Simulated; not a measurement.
# Hg4I4, HSE06: a self-consistent calculation at fixed positions

Program: an electronic-structure code (development build), plane waves with its own PAW datasets. The cell is strained, with displaced atoms. It was generated, and needn't be a real material.

## Input

Lengths are in Å, energies in eV and positions fractional. Keys for the starting density, mixing and convergence are left out.

```yaml
crystal:
  lattice:
    - [-2.515895, 2.547038, 5.946995]
    - [5.02037, -0.003792, -0.003235]
    - [2.508311, 7.582927, -5.925537]
  atoms:
    - { symbol: Hg, position: [0.182013, 0.094951, 0.941318] }
    - { symbol: Hg, position: [0.674552, 0.125261, 0.432139] }
    - { symbol: Hg, position: [0.307686, 0.8641, 0.561066] }
    - { symbol: Hg, position: [0.826629, 0.891542, 0.052674] }
    - { symbol: I, position: [0.031038, 0.327473, 0.310607] }
    - { symbol: I, position: [0.498089, 0.327121, 0.844946] }
    - { symbol: I, position: [0.475146, 0.67257, 0.158773] }
    - { symbol: I, position: [0.992265, 0.708099, 0.668488] }
kpoints:
  mp_grid: { grid: [2, 3, 1], shift: [0, 0, 0] }
magnetization:
  spin_polarized: false
scf:
  occupations: { method: gaussian, width: 0.1048 }
hamiltonian:
  pseudopotentials: { kind: paw }
  xc: hse06
basis:
  ecutwfc: 420
```

## Result

The hybrid ran on the mesh above. Its free energy and density were then corrected to a 3×4×2 mesh, by adding the change that a PBE run showed between the two meshes.

- Free energy: -85338.6127 eV per cell, -10667.3266 eV per atom (its zero depends on the PAW datasets)
- Valence electrons: 148
- k-points at the start of the run: 4
- Spin: not polarised

Electrons near each atom are the smooth valence density's integral over a sphere (radii in Å: Hg 1.40, I 1.40). The spheres may overlap, only waves up to 11 Å⁻¹ are summed, and the values aren't ionic charges.

| Atom | Electrons |
|---|---|
| Hg 1 | 18.63 |
| Hg 2 | 18.43 |
| Hg 3 | 18.52 |
| Hg 4 | 18.51 |
| I 5 | 15.07 |
| I 6 | 15.21 |
| I 7 | 15.11 |
| I 8 | 15.16 |

Long-wave Fourier components of the smooth valence density, as its integral over the cell times exp(-iG·r), in electrons:

| h k l | d, Å | Re | Im |
|---|---|---|---|
| 0 0 1 | 9.304 | 4.65 | -1.23 |
| 1 0 0 | 6.252 | 1.05 | -5.85 |
| 1 0 -1 | 5.940 | -19.4 | -0.23 |
| 1 0 1 | 4.666 | 16.2 | 0.55 |
| 0 0 2 | 4.652 | 19.9 | -0.05 |
| 1 -1 -1 | 4.627 | 10.8 | -2.72 |
| 0 1 0 | 4.622 | 25.7 | 2.88 |
| 1 -1 0 | 4.425 | 2.07 | -1.95 |
| 0 1 1 | 4.418 | -3.86 | 1.00 |
| 1 0 -2 | 4.295 | -2.10 | 5.72 |
| 1 -1 -2 | 3.908 | -3.07 | -5.64 |
| 0 1 -1 | 3.908 | 5.91 | -4.32 |
| 1 -1 1 | 3.568 | 101 | 3.79 |
| 0 1 2 | 3.563 | 101 | 4.34 |

This state isn't known to be the ground state.
